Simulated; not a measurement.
# K4HgP2, a composed functional: a self-consistent calculation at fixed positions

Program: an electronic-structure code (development build), plane waves with its own PAW datasets. The cell is a slab in vacuum. It was generated, and needn't be a real material.

## Input

Lengths are in Å, energies in eV and positions fractional. Keys for the starting density, mixing and convergence are left out.

```yaml
crystal:
  lattice:
    - [5.654707, 0.0, 0.0]
    - [2.806556, -4.876871, 0.0]
    - [0.0, 0.0, 25.04503987]
  atoms:
    - { symbol: K, position: [0.213438, 0.241801, 0.49572464] }
    - { symbol: K, position: [0.554282, 0.557251, 0.37387369] }
    - { symbol: Hg, position: [0.885649, 0.894162, 0.43623515] }
    - { symbol: P, position: [0.87862, 0.892944, 0.53232439] }
    - { symbol: P, position: [0.896321, 0.888545, 0.33938856] }
    - { symbol: K, position: [0.878202, 0.88306, 0.66061144] }
    - { symbol: K, position: [0.550949, 0.566639, 0.56969743] }
kpoints:
  mp_grid: { grid: [4, 4, 1], shift: [0.0, 0.0, 0.0] }
magnetization:
  spin_polarized: false
scf:
  occupations: { method: gaussian, width: 0.1636 }
  lower_state_search: "off"
hamiltonian:
  pseudopotentials: { kind: paw }
  xc: { exchange: r2scan, correlation: pbe }
efield:
  axis: 3
  dipole_correction: true
  amplitude: -0.139
basis:
  ecutwfc: 500
```

## Result

- Free energy: -21515.2147 eV per cell, -3073.6021 eV per atom (its zero depends on the PAW datasets)
- Energy extrapolated to zero smearing: -21515.1631 eV per cell
- Valence electrons: 66
- k-points at the start of the run: 10
- Spin: not polarised

Electrons near each atom are the smooth valence density's integral over a sphere (radii in Å: K 1.40, Hg 1.40, P 1.39). The spheres may overlap, only waves up to 11 Å⁻¹ are summed, and the values aren't ionic charges.

| Atom | Electrons |
|---|---|
| K 1 | 7.84 |
| K 2 | 7.82 |
| Hg 3 | 18.73 |
| P 4 | 4.44 |
| P 5 | 4.18 |
| K 6 | 7.81 |
| K 7 | 7.84 |

Long-wave Fourier components of the smooth valence density, as its integral over the cell times exp(-iG·r), in electrons:

| h k l | d, Å | Re | Im |
|---|---|---|---|
| 0 0 1 | 25.045 | -53.6 | -6.24 |
| 0 0 2 | 12.523 | 26.0 | 11.1 |
| 0 0 3 | 8.348 | -2.35 | -12.7 |
| 0 0 4 | 6.261 | -6.28 | 10.3 |
| 0 0 5 | 5.009 | 3.53 | -4.88 |
| 1 0 0 | 4.901 | 11.5 | 18.0 |
| 1 1 0 | 4.883 | 8.46 | 19.2 |
| 0 1 0 | 4.877 | 11.4 | 17.6 |
| 1 0 1 | 4.810 | -7.24 | -13.7 |
| 1 0 -1 | 4.810 | -11.4 | -12.2 |
| 1 1 1 | 4.793 | -4.05 | -17.4 |
| 1 1 -1 | 4.793 | -7.11 | -12.0 |
| 0 1 1 | 4.787 | -7.18 | -13.1 |
| 0 1 -1 | 4.787 | -11.0 | -11.9 |

This state isn't known to be the ground state.
